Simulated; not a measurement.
# N2CeBa, a composed functional: a self-consistent calculation at fixed positions

Program: an electronic-structure code (development build), plane waves with its own PAW datasets. The cell is a known structure type with other elements put in, then strained and with its atoms displaced. It was generated, and needn't be a real material.

## Input

Lengths are in Å, energies in eV and positions fractional. Keys for the starting density, mixing and convergence are left out.

```yaml
crystal:
  lattice:
    - [1.857282, 3.235745, -0.041603]
    - [-1.886009, 3.252332, -0.017485]
    - [-1.916296, 1.033252, 6.259941]
  atoms:
    - { symbol: "N", position: [0.203135, 0.591052, 0.746115] }
    - { symbol: "N", position: [0.782129, 0.484502, 0.243044] }
    - { symbol: Ce, position: [0.522309, 0.963161, 0.50927], spin: 1.0 }
    - { symbol: Ba, position: [0.016034, 0.004403, 0.985148] }
kpoints:
  mp_grid: { grid: [6, 6, 3], shift: [0, 0, 0] }
magnetization:
  spin_polarized: true
scf:
  occupations: { method: methfessel_paxton, width: 0.0336 }
hamiltonian:
  pseudopotentials: { kind: paw }
  xc:
    exchange: pbe
    correlation: pbe
    exx: { coeff: 0.481, omega: 0.209 }
basis:
  ecutwfc: 420
```

## Result

- Free energy: -13310.8274 eV per cell, -3327.7069 eV per atom (its zero depends on the PAW datasets)
- Energy extrapolated to zero smearing: -13310.8274 eV per cell
- Valence electrons: 32
- k-points at the start of the run: 56
- Spin: collinear
- Total spin moment of the cell: about 2.0 μB

Electrons near each atom are the smooth valence density's integral over a sphere (radii in Å: N 1.02, Ce 1.40, Ba 1.40). The spheres may overlap, only waves up to 11 Å⁻¹ are summed, and the values aren't ionic charges. The spin moments are the program's own, from other spheres that don't overlap.

| Atom | Electrons | Spin moment, μB |
|---|---|---|
| N 1 | 4.83 | 0.05 |
| N 2 | 4.65 | 0.78 |
| Ce 3 | 9.28 | 0.97 |
| Ba 4 | 7.56 | 0.03 |

Long-wave Fourier components of the smooth valence density, as its integral over the cell times exp(-iG·r), in electrons:

| h k l | d, Å | Re | Im |
|---|---|---|---|
| 0 0 1 | 6.257 | -1.64 | 1.37 |
| 0 1 1 | 3.208 | -3.65 | -0.25 |
| 1 1 0 | 3.206 | -0.49 | -0.91 |
| 1 0 0 | 3.172 | 0.79 | 0.38 |
| 0 0 2 | 3.128 | 1.26 | -0.42 |
| 0 1 0 | 3.073 | 1.58 | 2.66 |
| 1 0 -1 | 3.073 | 1.31 | -1.20 |
| 1 1 1 | 3.049 | 1.29 | 1.13 |
| 1 1 -1 | 2.691 | 12.6 | -1.50 |
| 0 1 2 | 2.677 | 12.2 | -0.23 |
| 1 0 1 | 2.635 | 12.4 | -0.23 |
| 1 0 -2 | 2.473 | -2.45 | -0.37 |
| 0 1 -1 | 2.457 | 0.97 | -1.68 |
| 1 1 2 | 2.433 | -1.46 | 0.13 |

This state isn't known to be the ground state. An open f shell has many self-consistent states, and a run often ends in a higher one.
